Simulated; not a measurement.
# Pt4In2Sr4, r2SCAN: a self-consistent calculation at fixed positions

Program: an electronic-structure code (development build), plane waves with its own PAW datasets. The cell is disordered. It was generated, and needn't be a real material.

## Input

Lengths are in Å, energies in eV and positions fractional. Keys for the starting density, mixing and convergence are left out.

```yaml
crystal:
  lattice:
    - [5.904644, 0.940724, 0.224775]
    - [-0.318048, 6.997528, 0.33954]
    - [0.911774, 0.200925, 6.040993]
  atoms:
    - { symbol: Pt, position: [0.874581, 0.10913, 0.413917] }
    - { symbol: Pt, position: [0.096579, 0.755826, 0.550826] }
    - { symbol: Pt, position: [0.507918, 0.92926, 0.598549] }
    - { symbol: Pt, position: [0.100838, 0.374649, 0.127127] }
    - { symbol: In, position: [0.370224, 0.613195, 0.827233] }
    - { symbol: In, position: [0.795836, 0.727626, 0.29172] }
    - { symbol: Sr, position: [0.825297, 0.008328, 0.896448] }
    - { symbol: Sr, position: [0.585286, 0.388933, 0.178328] }
    - { symbol: Sr, position: [0.19891, 0.294377, 0.625871] }
    - { symbol: Sr, position: [0.292917, 0.949035, 0.120023] }
kpoints:
  mp_grid: { grid: [3, 3, 3], shift: [0.5, 0.5, 0.5] }
magnetization:
  spin_polarized: false
scf:
  occupations: { method: fermi_dirac }
  lower_state_search: "off"
hamiltonian:
  pseudopotentials: { kind: paw }
  xc: r2scan
basis:
  ecutwfc: 500
```

## Result

- Free energy: -75594.4059 eV per cell, -7559.4406 eV per atom (its zero depends on the PAW datasets)
- Energy extrapolated to zero smearing: -75594.3195 eV per cell
- Valence electrons: 138
- k-points at the start of the run: 14
- Spin: not polarised

Electrons near each atom are the smooth valence density's integral over a sphere (radii in Å: Pt 1.40, In 1.40, Sr 1.40). The spheres may overlap, only waves up to 11 Å⁻¹ are summed, and the values aren't ionic charges.

| Atom | Electrons |
|---|---|
| Pt 1 | 17.09 |
| Pt 2 | 17.03 |
| Pt 3 | 17.07 |
| Pt 4 | 17.01 |
| In 5 | 11.68 |
| In 6 | 11.63 |
| Sr 7 | 8.19 |
| Sr 8 | 8.19 |
| Sr 9 | 8.15 |
| Sr 10 | 8.19 |

Long-wave Fourier components of the smooth valence density, as its integral over the cell times exp(-iG·r), in electrons:

| h k l | d, Å | Re | Im |
|---|---|---|---|
| 0 1 0 | 6.957 | 13.6 | 9.29 |
| 0 0 1 | 5.993 | -18.3 | -8.31 |
| 1 0 0 | 5.844 | 13.8 | -7.86 |
| 1 1 0 | 4.718 | -0.98 | 7.66 |
| 0 1 1 | 4.666 | -36.3 | -6.64 |
| 1 0 1 | 4.628 | 9.60 | -24.8 |
| 0 1 -1 | 4.425 | -7.89 | -20.2 |
| 1 -1 0 | 4.266 | -4.82 | 26.3 |
| 1 1 1 | 4.091 | -9.43 | -1.45 |
| 1 0 -1 | 3.848 | -21.4 | 9.20 |
| 1 -1 1 | 3.653 | -0.38 | -5.73 |
| 0 2 0 | 3.479 | -3.03 | 10.7 |
| 1 1 -1 | 3.415 | 3.91 | -13.8 |
| 1 -1 -1 | 3.321 | 16.6 | 13.9 |

This state isn't known to be the ground state.
